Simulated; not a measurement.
# Cr2O4H2, r2SCAN +U: a self-consistent calculation at fixed positions

Program: an electronic-structure code (development build), plane waves with its own PAW datasets. The cell is a known structure type with other elements put in, at an estimated volume. It was generated, and needn't be a real material.

## Input

Lengths are in Å, energies in eV and positions fractional. Keys for the starting density, mixing and convergence are left out.

```yaml
crystal:
  lattice:
    - [-3.9600552, 0.0, 0.0]
    - [0.0, 0.0, 3.1312063]
    - [0.0, 6.40055459, 1.56560315]
  atoms:
    - { symbol: Cr, position: [0.75, 0.322, 0.356], spin: 0.0 }
    - { symbol: Cr, position: [0.25, 0.678, 0.644], spin: -2.6 }
    - { symbol: O, position: [0.75, 0.718, 0.564] }
    - { symbol: O, position: [0.25, 0.282, 0.436] }
    - { symbol: O, position: [0.75, 0.925, 0.15] }
    - { symbol: O, position: [0.25, 0.075, 0.85] }
    - { symbol: H, position: [0.0, 0.0, 0.0] }
    - { symbol: H, position: [0.5, 0.0, 0.0] }
kpoints:
  mp_grid: { grid: [5, 6, 3], shift: [0.0, 0.5, 0.5] }
magnetization:
  spin_polarized: true
scf:
  occupations: { method: fermi_dirac }
hamiltonian:
  pseudopotentials: { kind: paw }
  xc: r2scan
  hubbard:
    projectors: all-electron-ortho-atomic
    sites: [{ species: Cr, l: d, u: 4.58, j: 0.7 }]
basis:
  ecutwfc: 500
```

## Result

- Free energy: -9071.5782 eV per cell, -1133.9473 eV per atom (its zero depends on the PAW datasets)
- Valence electrons: 54
- Spin: collinear
- Total spin moment of the cell: about -6.0 μB

Electrons near each atom are the smooth valence density's integral over a sphere (radii in Å: Cr 1.40, O 0.95, H 0.66). The spheres may overlap, only waves up to 11 Å⁻¹ are summed, and the values aren't ionic charges. The spin moments are the program's own, from other spheres that don't overlap.

| Atom | Electrons | Spin moment, μB |
|---|---|---|
| Cr 1 | 13.53 | -2.52 |
| Cr 2 | 13.53 | -2.52 |
| O 3 | 5.78 | 0.01 |
| O 4 | 5.78 | 0.01 |
| O 5 | 5.73 | 0.01 |
| O 6 | 5.73 | 0.01 |
| H 7 | 0.57 | -0.01 |
| H 8 | 0.57 | -0.01 |

Long-wave Fourier components of the smooth valence density, as the integral over the cell of the density times exp(-iG·r), in electrons:

| h k l | d, Å | Re | Im |
|---|---|---|---|
| 0 0 1 | 6.401 | -17.5 | 0.00 |
| 1 0 1 | 3.368 | 19.4 | 0.00 |
| 1 0 -1 | 3.368 | -19.4 | 0.00 |
| 0 0 2 | 3.200 | 0.19 | 0.00 |
| 0 1 0 | 3.042 | -0.82 | 0.00 |
| 0 1 1 | 3.042 | -0.82 | 0.00 |
| 0 1 2 | 2.524 | 22.5 | 0.00 |
| 0 1 -1 | 2.524 | 22.5 | 0.00 |
| 1 0 2 | 2.489 | -2.64 | 0.00 |
| 1 0 -2 | 2.489 | 2.64 | 0.00 |
| 1 1 0 | 2.412 | 3.28 | 0.00 |
| 1 1 1 | 2.412 | -3.28 | 0.00 |
| 1 -1 0 | 2.412 | -3.28 | 0.00 |
| 1 -1 -1 | 2.412 | 3.28 | 0.00 |

This state isn't known to be the ground state.
